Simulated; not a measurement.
# Li4In4S8, r2SCAN: a self-consistent calculation at fixed positions

Program: an electronic-structure code (development build), plane waves with its own PAW datasets. The cell is strained, with displaced atoms. It was generated, and needn't be a real material.

## Input

Lengths are in Å, energies in eV and positions fractional. Keys for the starting density, mixing and convergence are left out.

```yaml
crystal:
  lattice:
    - [6.597837, 0.036094, -0.016178]
    - [0.038397, 6.873479, -0.018103]
    - [-0.020116, -0.02116, 8.164929]
  atoms:
    - { symbol: Li, position: [0.55013, 0.117127, 0.35574] }
    - { symbol: Li, position: [0.585681, 0.579389, 0.083423] }
    - { symbol: Li, position: [0.031962, 0.948913, 0.599205] }
    - { symbol: Li, position: [0.096863, 0.378965, 0.862515] }
    - { symbol: In, position: [0.079871, 0.395088, 0.360252] }
    - { symbol: In, position: [0.027102, 0.86948, 0.112595] }
    - { symbol: In, position: [0.547424, 0.582699, 0.61569] }
    - { symbol: In, position: [0.575685, 0.079005, 0.875375] }
    - { symbol: S, position: [0.195875, 0.56365, 0.117015] }
    - { symbol: S, position: [0.168403, 0.080662, 0.358565] }
    - { symbol: S, position: [0.698829, 0.417821, 0.910536] }
    - { symbol: S, position: [0.674975, 0.93034, 0.596645] }
    - { symbol: S, position: [0.664705, 0.386745, 0.389958] }
    - { symbol: S, position: [0.662934, 0.928505, 0.113734] }
    - { symbol: S, position: [0.17219, 0.579294, 0.611877] }
    - { symbol: S, position: [0.221203, 0.053562, 0.925626] }
kpoints:
  mp_grid: { grid: [3, 3, 3], shift: [0.5, 0.0, 0.5] }
magnetization:
  spin_polarized: false
scf:
  occupations: { method: fermi_dirac }
  lower_state_search: "off"
hamiltonian:
  pseudopotentials: { kind: paw }
  xc: r2scan
basis:
  ecutwfc: 500
```

## Result

- Free energy: -30529.3670 eV per cell, -1908.0854 eV per atom (its zero depends on the PAW datasets)
- Energy extrapolated to zero smearing: -30529.3670 eV per cell
- Valence electrons: 112
- k-points at the start of the run: 14
- Spin: not polarised

Electrons near each atom are the smooth valence density's integral over a sphere (radii in Å: Li 1.40, In 1.40, S 1.32). The spheres may overlap, only waves up to 11 Å⁻¹ are summed, and the values aren't ionic charges.

| Atom | Electrons |
|---|---|
| Li 1 | 3.18 |
| Li 2 | 3.24 |
| Li 3 | 2.71 |
| Li 4 | 2.68 |
| In 5 | 11.59 |
| In 6 | 11.56 |
| In 7 | 11.40 |
| In 8 | 11.61 |
| S 9 | 5.42 |
| S 10 | 5.49 |
| S 11 | 5.38 |
| S 12 | 5.32 |
| S 13 | 5.40 |
| S 14 | 5.49 |
| S 15 | 5.35 |
| S 16 | 5.48 |

Long-wave Fourier components of the smooth valence density, as the integral over the cell of the density times exp(-iG·r), in electrons:

| h k l | d, Å | Re | Im |
|---|---|---|---|
| 0 0 1 | 8.165 | 2.55 | -3.39 |
| 0 1 0 | 6.873 | 0.15 | -1.20 |
| 1 0 0 | 6.598 | -1.56 | 0.58 |
| 0 1 -1 | 5.272 | 20.0 | 2.14 |
| 0 1 1 | 5.245 | 16.6 | 3.39 |
| 1 0 -1 | 5.144 | 9.94 | 22.5 |
| 1 0 1 | 5.119 | -7.65 | -19.3 |
| 1 1 0 | 4.786 | -0.69 | 6.07 |
| 1 -1 0 | 4.734 | 0.02 | 2.44 |
| 1 1 -1 | 4.142 | -0.96 | 8.01 |
| 1 1 1 | 4.116 | 2.37 | 11.6 |
| 1 -1 1 | 4.095 | -6.90 | -13.8 |
| 1 -1 -1 | 4.095 | -4.95 | -10.5 |
| 0 0 2 | 4.082 | 8.84 | -0.55 |

This state isn't known to be the ground state.
